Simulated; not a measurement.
# P4Ge2Ho2, a composed functional: a self-consistent calculation at fixed positions

Program: an electronic-structure code (development build), plane waves with its own PAW datasets. The cell is a known structure type with other elements put in, at an estimated volume. It was generated, and needn't be a real material.

## Input

Lengths are in Å, energies in eV and positions fractional. Keys for the starting density, mixing and convergence are left out.

```yaml
crystal:
  lattice:
    - [0.0, 6.012065, 0.0]
    - [6.012065, 0.0, 0.0]
    - [3.006032, 3.006032, -5.298266]
  atoms:
    - { symbol: P, position: [0.6679, 0.125, 0.25] }
    - { symbol: P, position: [0.875, 0.9179, 0.75] }
    - { symbol: P, position: [0.0821, 0.625, 0.25] }
    - { symbol: P, position: [0.375, 0.3321, 0.75] }
    - { symbol: Ge, position: [0.0, 0.0, 0.0] }
    - { symbol: Ge, position: [0.75, 0.25, 0.5] }
    - { symbol: Ho, position: [0.25, 0.75, 0.5] }
    - { symbol: Ho, position: [0.5, 0.5, 0.0] }
kpoints:
  mp_grid: { grid: [4, 4, 4], shift: [0.0, 0.0, 0.5] }
magnetization:
  spin_polarized: false
scf:
  occupations: { method: fermi_dirac }
  lower_state_search: "off"
hamiltonian:
  pseudopotentials: { kind: paw }
  xc:
    exchange: { pbe: { weight: 1.0, kappa: 1.233, mu: 0.2354 } }
    correlation: lyp
basis:
  ecutwfc: 420
```

## Result

- Free energy: -34338.8094 eV per cell, -4292.3512 eV per atom (its zero depends on the PAW datasets)
- Energy extrapolated to zero smearing: -34338.1366 eV per cell
- Valence electrons: 90
- k-points at the start of the run: 11
- Spin: not polarised

Electrons near each atom are the smooth valence density's integral over a sphere (radii in Å: P 1.39, Ge 1.40, Ho 1.40). The spheres may overlap, only waves up to 11 Å⁻¹ are summed, and the values aren't ionic charges.

| Atom | Electrons |
|---|---|
| P 1 | 4.73 |
| P 2 | 4.73 |
| P 3 | 4.73 |
| P 4 | 4.73 |
| Ge 5 | 13.12 |
| Ge 6 | 13.12 |
| Ho 7 | 19.10 |
| Ho 8 | 19.10 |

Long-wave Fourier components of the smooth valence density, as its integral over the cell times exp(-iG·r), in electrons:

| h k l | d, Å | Re | Im |
|---|---|---|---|
| 0 1 0 | 5.229 | -4.25 | 4.25 |
| 0 1 1 | 5.229 | -4.25 | -4.25 |
| 1 0 0 | 5.229 | -4.25 | -4.25 |
| 1 0 1 | 5.229 | -4.25 | 4.25 |
| 1 1 0 | 3.316 | 49.3 | 8.98 |
| 1 -1 1 | 3.316 | 49.3 | 8.98 |
| 1 -1 -1 | 3.316 | 49.3 | -8.98 |
| 1 1 2 | 3.316 | 49.3 | -8.98 |
| 0 1 2 | 3.046 | -4.91 | 4.91 |
| 0 1 -1 | 3.046 | -4.91 | -4.91 |
| 1 0 2 | 3.046 | -4.91 | -4.91 |
| 1 0 -1 | 3.046 | -4.91 | 4.91 |
| 0 2 1 | 3.006 | 39.6 | 0.00 |
| 2 0 1 | 3.006 | 39.6 | 0.00 |

This state isn't known to be the ground state.
